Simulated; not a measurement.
# ErRh2, a composed functional: a self-consistent calculation at fixed positions

Program: an electronic-structure code (development build), plane waves with its own PAW datasets. The cell is a known structure type with other elements put in, then strained and with its atoms displaced. It was generated, and needn't be a real material.

## Input

Lengths are in Å, energies in eV and positions fractional. Keys for the starting density, mixing and convergence are left out.

```yaml
crystal:
  lattice:
    - [-0.04004, 3.427175, 0.020603]
    - [3.488382, -0.04004, 0.001744]
    - [1.721993, 1.667845, -4.351317]
  atoms:
    - { symbol: Er, position: [0.994145, 0.003762, 0.002125] }
    - { symbol: Rh, position: [0.335279, 0.356493, 0.320199] }
    - { symbol: Rh, position: [0.672526, 0.670269, 0.6761] }
kpoints:
  mp_grid: { grid: [6, 6, 4], shift: [0.0, 0.5, 0.5] }
magnetization:
  spin_polarized: false
scf:
  occupations: { method: fermi_dirac }
  lower_state_search: "off"
hamiltonian:
  pseudopotentials: { kind: paw }
  xc:
    exchange: { pbe: { weight: 1.0, kappa: 0.833, mu: 0.2386 } }
    correlation: { pbe: { weight: 1.0, beta: 0.0425 } }
basis:
  ecutwfc: 420
```

## Result

- Free energy: -24982.8659 eV per cell, -8327.6220 eV per atom (its zero depends on the PAW datasets)
- Energy extrapolated to zero smearing: -24982.5929 eV per cell
- Valence electrons: 56
- k-points at the start of the run: 72
- Spin: not polarised

Electrons near each atom are the smooth valence density's integral over a sphere (radii in Å: Er 1.40, Rh 1.40). The spheres may overlap, only waves up to 11 Å⁻¹ are summed, and the values aren't ionic charges.

| Atom | Electrons |
|---|---|
| Er 1 | 20.31 |
| Rh 2 | 16.24 |
| Rh 3 | 16.23 |

Long-wave Fourier components of the smooth valence density, as the integral over the cell of the density times exp(-iG·r), in electrons:

| h k l | d, Å | Re | Im |
|---|---|---|---|
| 0 0 1 | 4.362 | 5.81 | -0.37 |
| 0 1 0 | 3.240 | 2.68 | 0.70 |
| 0 1 1 | 3.237 | 3.67 | 0.28 |
| 1 0 0 | 3.202 | 4.06 | 0.83 |
| 1 0 1 | 3.176 | 2.23 | 0.52 |
| 1 -1 0 | 2.473 | 30.2 | 1.81 |
| 1 1 1 | 2.416 | 29.5 | -1.67 |
| 0 1 -1 | 2.235 | 27.0 | -1.61 |
| 0 1 2 | 2.232 | 27.1 | -1.53 |
| 1 0 -1 | 2.230 | 27.1 | 0.01 |
| 1 0 2 | 2.204 | 26.5 | 0.09 |
| 0 0 2 | 2.181 | 1.78 | -0.52 |
| 1 -1 -1 | 2.159 | 3.63 | 0.46 |
| 1 -1 1 | 2.144 | 5.62 | 0.13 |

This state isn't known to be the ground state. Spin polarisation was switched off, and a magnetic state may lie much lower.
